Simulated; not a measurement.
# C4Mo8, a composed functional: a self-consistent calculation at fixed positions

Program: an electronic-structure code (development build), plane waves with its own PAW datasets. The cell matches entry 1539795 of the Crystallography Open Database, at 0.998 times its volume per atom.

## Input

Lengths are in Å, energies in eV and positions fractional. Keys for the starting density, mixing and convergence are left out.

```yaml
crystal:
  lattice:
    - [4.731141, 0.0, 0.0]
    - [0.0, 6.02009, 0.0]
    - [0.0, 0.0, 5.205754]
  atoms:
    - { symbol: C, position: [0.0, 0.375, 0.25] }
    - { symbol: C, position: [0.5, 0.125, 0.75] }
    - { symbol: C, position: [0.0, 0.625, 0.75] }
    - { symbol: C, position: [0.5, 0.875, 0.25] }
    - { symbol: Mo, position: [0.245, 0.125, 0.083] }
    - { symbol: Mo, position: [0.255, 0.375, 0.583] }
    - { symbol: Mo, position: [0.745, 0.375, 0.917] }
    - { symbol: Mo, position: [0.755, 0.125, 0.417] }
    - { symbol: Mo, position: [0.755, 0.875, 0.917] }
    - { symbol: Mo, position: [0.745, 0.625, 0.417] }
    - { symbol: Mo, position: [0.255, 0.625, 0.083] }
    - { symbol: Mo, position: [0.245, 0.875, 0.583] }
kpoints:
  mp_grid: { grid: [4, 3, 4], shift: [0.5, 0.0, 0.5] }
magnetization:
  spin_polarized: false
scf:
  occupations: { method: fermi_dirac }
  lower_state_search: "off"
hamiltonian:
  pseudopotentials: { kind: paw }
  xc:
    exchange: { pbe: { weight: 1.0, kappa: 0.526, mu: 0.1169 } }
    correlation: { pbe: { weight: 1.0, beta: 0.0355 } }
basis:
  ecutwfc: 420
```

## Result

- Free energy: -40152.7859 eV per cell, -3346.0655 eV per atom (its zero depends on the PAW datasets)
- Energy extrapolated to zero smearing: -40152.6812 eV per cell
- Valence electrons: 128
- k-points at the start of the run: 8
- Spin: not polarised

Electrons near each atom are the smooth valence density's integral over a sphere (radii in Å: C 1.06, Mo 1.40). The spheres may overlap, only waves up to 11 Å⁻¹ are summed, and the values aren't ionic charges.

| Atom | Electrons |
|---|---|
| C 1 | 4.23 |
| C 2 | 4.23 |
| C 3 | 4.23 |
| C 4 | 4.23 |
| Mo 5 | 13.02 |
| Mo 6 | 13.02 |
| Mo 7 | 13.02 |
| Mo 8 | 13.02 |
| Mo 9 | 13.02 |
| Mo 10 | 13.02 |
| Mo 11 | 13.02 |
| Mo 12 | 13.02 |

Long-wave Fourier components of the smooth valence density, as its integral over the cell times exp(-iG·r), in electrons:

| h k l | d, Å | Re | Im |
|---|---|---|---|
| 1 1 0 | 3.720 | -6.16 | 0.00 |
| 1 -1 0 | 3.720 | -6.16 | 0.00 |
| 1 1 1 | 3.027 | -7.27 | 0.00 |
| 1 1 -1 | 3.027 | 7.27 | 0.00 |
| 1 -1 1 | 3.027 | 7.27 | 0.00 |
| 1 -1 -1 | 3.027 | -7.27 | 0.00 |
| 0 2 1 | 2.606 | -18.0 | 0.00 |
| 0 2 -1 | 2.606 | 18.0 | 0.00 |
| 0 0 2 | 2.603 | 18.3 | 0.00 |
| 2 0 0 | 2.366 | -38.5 | 0.00 |
| 1 2 1 | 2.283 | -37.4 | 0.00 |
| 1 2 -1 | 2.283 | -37.4 | 0.00 |
| 1 -2 1 | 2.283 | 37.4 | 0.00 |
| 1 -2 -1 | 2.283 | 37.4 | 0.00 |

This state isn't known to be the ground state.
